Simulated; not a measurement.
# ThAu2In, PBE0: a self-consistent calculation at fixed positions

Program: an electronic-structure code (development build), plane waves with its own PAW datasets. The cell is strained, with displaced atoms. It was generated, and needn't be a real material.

## Input

Lengths are in Å, energies in eV and positions fractional. Keys for the starting density, mixing and convergence are left out.

```yaml
crystal:
  lattice:
    - [0.176919, 3.565326, 3.593706]
    - [3.557077, 0.14704, 3.623585]
    - [3.642489, 3.680617, 0.061628]
  atoms:
    - { symbol: Th, position: [0.514551, 0.506604, 0.501517] }
    - { symbol: Au, position: [0.260056, 0.265647, 0.240794] }
    - { symbol: Au, position: [0.74043, 0.768533, 0.749281] }
    - { symbol: In, position: [0.000115, 0.003522, 0.009227] }
kpoints:
  mp_grid: { grid: [3, 3, 3], shift: [0, 0, 0] }
magnetization:
  spin_polarized: false
scf:
  occupations: { method: fermi_dirac, width: 0.0289 }
hamiltonian:
  pseudopotentials: { kind: paw }
  xc: pbe0
basis:
  ecutwfc: 420
```

## Result

The hybrid ran on the mesh above. Its free energy and density were then corrected to a 5×5×4 mesh, by adding the change that a PBE run showed between the two meshes.

- Free energy: -45134.8090 eV per cell, -11283.7022 eV per atom (its zero depends on the PAW datasets)
- Valence electrons: 63
- k-points at the start of the run: 14
- Spin: not polarised

Electrons near each atom are the smooth valence density's integral over a sphere (radii in Å: Th 1.40, Au 1.40, In 1.40). The spheres may overlap, only waves up to 11 Å⁻¹ are summed, and the values aren't ionic charges.

| Atom | Electrons |
|---|---|
| Th 1 | 8.48 |
| Au 2 | 17.97 |
| Au 3 | 17.96 |
| In 4 | 11.46 |

Long-wave Fourier components of the smooth valence density, as its integral over the cell times exp(-iG·r), in electrons:

| h k l | d, Å | Re | Im |
|---|---|---|---|
| 1 1 1 | 4.243 | 3.97 | 0.09 |
| 0 0 1 | 4.147 | 4.03 | -0.47 |
| 0 1 0 | 4.013 | 3.60 | 0.01 |
| 1 0 0 | 3.967 | 1.63 | 0.55 |
| 1 1 0 | 3.577 | -12.9 | 2.04 |
| 1 0 1 | 3.542 | -13.1 | -1.83 |
| 0 1 1 | 3.503 | -13.0 | 1.09 |
| 1 1 2 | 2.588 | 29.2 | -2.23 |
| 1 2 1 | 2.535 | 28.1 | -4.74 |
| 2 1 1 | 2.526 | 28.2 | -2.62 |
| 0 1 -1 | 2.507 | 27.9 | -2.55 |
| 1 0 -1 | 2.472 | 27.5 | -0.45 |
| 1 -1 0 | 2.403 | 26.3 | 2.00 |
| 2 1 2 | 2.191 | 2.85 | -0.32 |

This state isn't known to be the ground state.
